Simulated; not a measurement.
# LaCu3, a composed functional: a self-consistent calculation at fixed positions

Program: an electronic-structure code (development build), plane waves with its own PAW datasets. The system is an isolated atom, molecule or cluster in a periodic box.

## Input

Lengths are in Å, energies in eV and positions fractional. Keys for the starting density, mixing and convergence are left out.

```yaml
crystal:
  lattice:
    - [14.918675, 0.0, 0.0]
    - [0.0, 13.797971, 0.0]
    - [0.0, 0.0, 13.546998]
  atoms:
    - { symbol: La, position: [0.504311399, 0.470770115, 0.521013914] }
    - { symbol: Cu, position: [0.660447121, 0.575532618, 0.43699586], spin: 1 }
    - { symbol: Cu, position: [0.339552879, 0.367132155, 0.626066319], spin: 1 }
    - { symbol: Cu, position: [0.507447821, 0.632867845, 0.373933681], spin: 1 }
kpoints:
  mp_grid: { grid: [1, 1, 1], shift: [0.0, 0.0, 0.0] }
magnetization:
  spin_polarized: true
scf:
  occupations: { method: fermi_dirac }
hamiltonian:
  pseudopotentials: { kind: paw }
  xc: { exchange: r2scan, correlation: pbesol }
basis:
  ecutwfc: 500
```

## Result

- Free energy: -26173.0659 eV per cell, -6543.2665 eV per atom (its zero depends on the PAW datasets)
- Energy extrapolated to zero smearing: -26173.0414 eV per cell
- Valence electrons: 68
- k-points at the start of the run: 1
- Spin: collinear, with every site's spin moment under 0.01 μB

Electrons near each atom are the smooth valence density's integral over a sphere (radii in Å: La 1.40, Cu 1.40). The spheres may overlap, only waves up to 11 Å⁻¹ are summed, and the values aren't ionic charges.

| Atom | Electrons |
|---|---|
| La 1 | 8.10 |
| Cu 2 | 18.18 |
| Cu 3 | 18.09 |
| Cu 4 | 18.17 |

Long-wave Fourier components of the smooth valence density, as its integral over the cell times exp(-iG·r), in electrons:

| h k l | d, Å | Re | Im |
|---|---|---|---|
| 1 0 0 | 14.919 | -49.0 | 1.05 |
| 0 1 0 | 13.798 | -52.0 | 6.82 |
| 0 0 1 | 13.547 | -53.8 | -5.94 |
| 1 1 0 | 10.130 | 17.8 | -13.5 |
| 1 -1 0 | 10.130 | 56.8 | 5.00 |
| 1 0 1 | 10.029 | 56.4 | 4.43 |
| 1 0 -1 | 10.029 | 20.7 | -13.0 |
| 0 1 1 | 9.667 | 65.1 | -0.99 |
| 0 1 -1 | 9.667 | 18.9 | -11.4 |
| 1 1 1 | 8.113 | -45.0 | 1.68 |
| 1 1 -1 | 8.113 | 15.0 | 24.5 |
| 1 -1 1 | 8.113 | -41.4 | -2.22 |
| 1 -1 -1 | 8.113 | -48.8 | 0.32 |
| 2 0 0 | 7.459 | 11.0 | -1.93 |

This state isn't known to be the ground state.
